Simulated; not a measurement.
# O6Ba2MoMn, r2SCAN +U: a self-consistent calculation at fixed positions

Program: an electronic-structure code (development build), plane waves with its own PAW datasets. The cell is a slab in vacuum. It was generated, and needn't be a real material.

## Input

Lengths are in Å, energies in eV and positions fractional. Keys for the starting density, mixing and convergence are left out.

```yaml
crystal:
  lattice:
    - [5.870079, 0.0, 0.0]
    - [2.937251, -5.073008, 0.0]
    - [0.0, 0.0, 20.63928272]
  atoms:
    - { symbol: O, position: [0.435445, 0.006093, 0.56678625], spin: 0.0 }
    - { symbol: O, position: [0.963103, 0.466047, 0.58816398], spin: 0.0 }
    - { symbol: O, position: [0.144562, 0.622947, 0.46197292], spin: 0.0 }
    - { symbol: O, position: [0.586245, 0.168553, 0.46981563], spin: 0.0 }
    - { symbol: O, position: [0.140525, 0.128304, 0.46871059], spin: 0.0 }
    - { symbol: O, position: [0.427874, 0.487099, 0.56709235], spin: 0.0 }
    - { symbol: Ba, position: [0.932706, 0.006164, 0.58352299], spin: 0.0 }
    - { symbol: Ba, position: [0.609112, 0.639537, 0.46989237], spin: 0.0 }
    - { symbol: Mo, position: [0.275655, 0.294346, 0.5183845], spin: 2.0 }
    - { symbol: Mn, position: [0.944307, 0.962272, 0.41183602], spin: 4.5 }
kpoints:
  mp_grid: { grid: [4, 4, 1], shift: [0.0, 0.0, 0.0] }
magnetization:
  spin_polarized: true
scf:
  occupations: { method: fermi_dirac, width: 0.1023 }
hamiltonian:
  pseudopotentials: { kind: paw }
  xc: r2scan
  hubbard:
    projectors: all-electron-ortho-atomic
    sites: [{ species: Mn, l: d, u: 7.04, j: 0.47 }]
efield:
  axis: 3
  dipole_correction: true
basis:
  ecutwfc: 500
```

## Result

- Free energy: -24215.8982 eV per cell, -2421.5898 eV per atom (its zero depends on the PAW datasets)
- Energy extrapolated to zero smearing: -24215.8528 eV per cell
- Valence electrons: 85
- k-points at the start of the run: 10
- Spin: collinear
- Total spin moment of the cell: about 5.0 μB

Electrons near each atom are the smooth valence density's integral over a sphere (radii in Å: O 0.95, Ba 1.40, Mo 1.40, Mn 1.40). The spheres may overlap, only waves up to 11 Å⁻¹ are summed, and the values aren't ionic charges. The spin moments are the program's own, from other spheres that don't overlap.

| Atom | Electrons | Spin moment, μB |
|---|---|---|
| O 1 | 5.75 | -0.01 |
| O 2 | 5.52 | -0.17 |
| O 3 | 5.70 | -0.04 |
| O 4 | 5.75 | -0.01 |
| O 5 | 5.77 | 0.00 |
| O 6 | 5.60 | -0.19 |
| Ba 7 | 7.30 | 0.00 |
| Ba 8 | 7.36 | 0.00 |
| Mo 9 | 13.72 | 0.04 |
| Mn 10 | 13.89 | 4.12 |

Eigenvalues of the Hubbard occupation matrices (spin up; spin down):

- Mn 10 3d: 0.99 0.99 0.99 1.00 1.00; 0.01 0.02 0.03 0.04 0.06

Long-wave Fourier components of the smooth valence density, as its integral over the cell times exp(-iG·r), in electrons:

| h k l | d, Å | Re | Im |
|---|---|---|---|
| 0 0 1 | 20.639 | -77.8 | 1.23 |
| 0 0 2 | 10.320 | 58.8 | -1.69 |
| 0 0 3 | 6.880 | -33.8 | 0.91 |
| 0 0 4 | 5.160 | 10.1 | 1.05 |
| 1 1 0 | 5.082 | 1.43 | 11.6 |
| 1 0 0 | 5.080 | 8.50 | -8.78 |
| 0 1 0 | 5.073 | 8.51 | -9.45 |
| 1 1 1 | 4.935 | 3.18 | -17.0 |
| 1 1 -1 | 4.935 | -3.05 | -3.82 |
| 1 0 1 | 4.933 | -3.24 | 4.78 |
| 1 0 -1 | 4.933 | -8.77 | 13.9 |
| 0 1 1 | 4.926 | -2.93 | 3.31 |
| 0 1 -1 | 4.926 | -10.6 | 15.7 |
| 1 1 2 | 4.559 | -8.99 | 18.6 |

This state isn't known to be the ground state.
